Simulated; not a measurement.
# BaSm2CoO5, r2SCAN: a self-consistent calculation at fixed positions

Program: an electronic-structure code (development build), plane waves with its own PAW datasets. The cell is a slab in vacuum. It was generated, and needn't be a real material.

## Input

Lengths are in Å, energies in eV and positions fractional. Keys for the starting density, mixing and convergence are left out.

```yaml
crystal:
  lattice:
    - [3.657385, 0.0, 0.0]
    - [-1.828452, 6.328765, 0.0]
    - [0.0, 0.0, 14.651378]
  atoms:
    - { symbol: Ba, position: [0.955743, 0.907365, 0.063945] }
    - { symbol: Sm, position: [0.6771, 0.394568, 0.167512] }
    - { symbol: Sm, position: [0.974057, 0.050469, 0.313115] }
    - { symbol: Co, position: [0.362703, 0.710002, 0.252126] }
    - { symbol: O, position: [0.883963, 0.730382, 0.241604] }
    - { symbol: O, position: [0.574707, 0.080277, 0.204591] }
    - { symbol: O, position: [0.643433, 0.242688, 0.041874] }
    - { symbol: O, position: [0.207209, 0.377849, 0.272032] }
    - { symbol: O, position: [0.281013, 0.5567, 0.104235] }
kpoints:
  mp_grid: { grid: [5, 3, 1], shift: [0.0, 0.5, 0.0] }
magnetization:
  spin_polarized: false
scf:
  occupations: { method: fermi_dirac }
  lower_state_search: standard
hamiltonian:
  pseudopotentials: { kind: paw }
  xc: r2scan
basis:
  ecutwfc: 500
```

## Result

- Free energy: -30450.7609 eV per cell, -3383.4179 eV per atom (its zero depends on the PAW datasets)
- Energy extrapolated to zero smearing: -30450.5041 eV per cell
- Valence electrons: 89
- k-points at the start of the run: 8
- Spin: not polarised

Electrons near each atom are the smooth valence density's integral over a sphere (radii in Å: Ba 1.40, Sm 1.40, Co 1.39, O 0.95). The spheres may overlap, only waves up to 11 Å⁻¹ are summed, and the values aren't ionic charges.

| Atom | Electrons |
|---|---|
| Ba 1 | 7.33 |
| Sm 2 | 14.09 |
| Sm 3 | 13.91 |
| Co 4 | 17.11 |
| O 5 | 5.81 |
| O 6 | 5.72 |
| O 7 | 5.58 |
| O 8 | 5.69 |
| O 9 | 5.61 |

Long-wave Fourier components of the smooth valence density, as its integral over the cell times exp(-iG·r), in electrons:

| h k l | d, Å | Re | Im |
|---|---|---|---|
| 0 0 1 | 14.651 | 22.0 | -71.0 |
| 0 0 2 | 7.326 | -37.1 | -18.2 |
| 0 1 0 | 6.329 | -0.78 | 1.81 |
| 0 1 1 | 5.810 | -1.81 | -1.01 |
| 0 1 -1 | 5.810 | -11.1 | -5.42 |
| 0 0 3 | 4.884 | 1.32 | 18.7 |
| 0 1 2 | 4.789 | 0.83 | 4.12 |
| 0 1 -2 | 4.789 | 5.51 | -23.1 |
| 0 1 3 | 3.866 | 4.89 | -0.23 |
| 0 1 -3 | 3.866 | 27.8 | 0.54 |
| 0 0 4 | 3.663 | 17.8 | -11.1 |
| 1 0 0 | 3.514 | -2.68 | 1.21 |
| 1 -1 0 | 3.514 | -1.41 | 6.77 |
| 1 0 1 | 3.417 | -8.78 | 8.90 |

This state isn't known to be the ground state.
